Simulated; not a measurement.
# BaCd, PBE: a self-consistent calculation at fixed positions

Program: an electronic-structure code (development build), plane waves with its own PAW datasets. The system is an isolated atom, molecule or cluster in a periodic box.

## Input

Lengths are in Å, energies in eV and positions fractional. Keys for the starting density, mixing and convergence are left out.

```yaml
crystal:
  lattice:
    - [11.766001, 0.0, 0.0]
    - [0.0, 11.257371, 0.0]
    - [0.0, 0.0, 12.658094]
  atoms:
    - { symbol: Ba, position: [0.607552, 0.534793, 0.117261] }
    - { symbol: Cd, position: [0.36987, 0.392973, 0.979336] }
kpoints:
  mp_grid: { grid: [1, 1, 1], shift: [0.0, 0.0, 0.0] }
magnetization:
  spin_polarized: false
scf:
  occupations: { method: fermi_dirac }
  lower_state_search: "off"
hamiltonian:
  pseudopotentials: { kind: paw }
  xc: pbe
basis:
  ecutwfc: 420
```

## Result

- Free energy: -14201.4812 eV per cell, -7100.7406 eV per atom (its zero depends on the PAW datasets)
- Energy extrapolated to zero smearing: -14201.4516 eV per cell
- Valence electrons: 30
- k-points at the start of the run: 1
- Spin: not polarised

Electrons near each atom are the smooth valence density's integral over a sphere (radii in Å: Ba 1.40, Cd 1.40). The spheres may overlap, only waves up to 11 Å⁻¹ are summed, and the values aren't ionic charges.

| Atom | Electrons |
|---|---|
| Ba 1 | 7.21 |
| Cd 2 | 18.62 |

Long-wave Fourier components of the smooth valence density, as its integral over the cell times exp(-iG·r), in electrons:

| h k l | d, Å | Re | Im |
|---|---|---|---|
| 0 0 1 | 12.658 | 26.1 | -3.62 |
| 1 0 0 | 11.766 | -20.3 | -8.51 |
| 0 1 0 | 11.257 | -23.8 | -10.1 |
| 1 0 1 | 8.618 | -12.3 | -7.13 |
| 1 0 -1 | 8.618 | -22.9 | -12.5 |
| 0 1 1 | 8.412 | -17.8 | -6.83 |
| 0 1 -1 | 8.412 | -23.3 | -13.8 |
| 1 1 0 | 8.134 | 6.58 | 12.4 |
| 1 -1 0 | 8.134 | 25.9 | -0.87 |
| 1 1 1 | 6.843 | -1.37 | 10.7 |
| 1 1 -1 | 6.843 | 11.3 | 16.7 |
| 1 -1 1 | 6.843 | 20.4 | -2.04 |
| 1 -1 -1 | 6.843 | 25.6 | 2.37 |
| 0 0 2 | 6.329 | 18.2 | -2.58 |

This state isn't known to be the ground state.
